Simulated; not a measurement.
# O6Tb2Ru2, r2SCAN: a self-consistent calculation at fixed positions

Program: an electronic-structure code (development build), plane waves with its own PAW datasets. The cell is a known structure type with other elements put in, then strained and with its atoms displaced. It was generated, and needn't be a real material.

## Input

Lengths are in Å, energies in eV and positions fractional. Keys for the starting density, mixing and convergence are left out.

```yaml
crystal:
  lattice:
    - [2.619727, 2.732522, 3.83549]
    - [5.375119, 0.002992, 0.001638]
    - [-2.616695, 2.739111, -3.842254]
  atoms:
    - { symbol: O, position: [0.692392, 0.260883, 0.702984] }
    - { symbol: O, position: [0.297363, 0.757297, 0.304746] }
    - { symbol: Tb, position: [0.268487, 0.232344, 0.266827] }
    - { symbol: Tb, position: [0.734803, 0.745531, 0.758488] }
    - { symbol: O, position: [0.220404, 0.822832, 0.803642] }
    - { symbol: O, position: [0.812624, 0.681963, 0.25258] }
    - { symbol: O, position: [0.739013, 0.192075, 0.193531] }
    - { symbol: O, position: [0.189082, 0.261198, 0.703581] }
    - { symbol: Ru, position: [0.462595, 0.475198, 0.936632] }
    - { symbol: Ru, position: [0.986331, 0.003795, 0.479647] }
kpoints:
  mp_grid: { grid: [4, 4, 4], shift: [0.0, 0.5, 0.0] }
magnetization:
  spin_polarized: false
scf:
  occupations: { method: fermi_dirac }
  lower_state_search: standard
hamiltonian:
  pseudopotentials: { kind: paw }
  xc: r2scan
total_charge: 1
basis:
  ecutwfc: 500
```

## Result

- Free energy: -35116.0960 eV per cell, -3511.6096 eV per atom (its zero depends on the PAW datasets)
- Energy extrapolated to zero smearing: -35115.9192 eV per cell
- Valence electrons: 105
- k-points at the start of the run: 32
- Spin: not polarised

Electrons near each atom are the smooth valence density's integral over a sphere (radii in Å: O 0.95, Tb 1.40, Ru 1.40). The spheres may overlap, only waves up to 11 Å⁻¹ are summed, and the values aren't ionic charges.

| Atom | Electrons |
|---|---|
| O 1 | 5.88 |
| O 2 | 5.75 |
| Tb 3 | 16.67 |
| Tb 4 | 16.61 |
| O 5 | 5.78 |
| O 6 | 5.71 |
| O 7 | 5.80 |
| O 8 | 5.91 |
| Ru 9 | 16.03 |
| Ru 10 | 16.55 |

Long-wave Fourier components of the smooth valence density, as its integral over the cell times exp(-iG·r), in electrons:

| h k l | d, Å | Re | Im |
|---|---|---|---|
| 0 0 1 | 4.461 | -2.96 | 3.04 |
| 1 0 0 | 4.450 | -1.63 | -1.81 |
| 0 1 0 | 4.440 | 2.85 | -2.69 |
| 1 1 -1 | 4.366 | -0.94 | 0.51 |
| 1 0 -1 | 3.838 | -4.47 | 5.08 |
| 1 1 0 | 3.836 | 4.09 | 2.26 |
| 0 1 -1 | 3.832 | -4.25 | 7.82 |
| 1 0 1 | 2.736 | -28.2 | -3.09 |
| 0 1 1 | 2.733 | -27.6 | -3.09 |
| 1 -1 0 | 2.727 | 29.8 | -3.32 |
| 1 1 -2 | 2.697 | 29.4 | -1.98 |
| 2 1 -1 | 2.694 | -30.3 | -6.01 |
| 1 2 -1 | 2.687 | -30.6 | -2.47 |
| 1 1 1 | 2.332 | 2.00 | 5.11 |

This state isn't known to be the ground state.
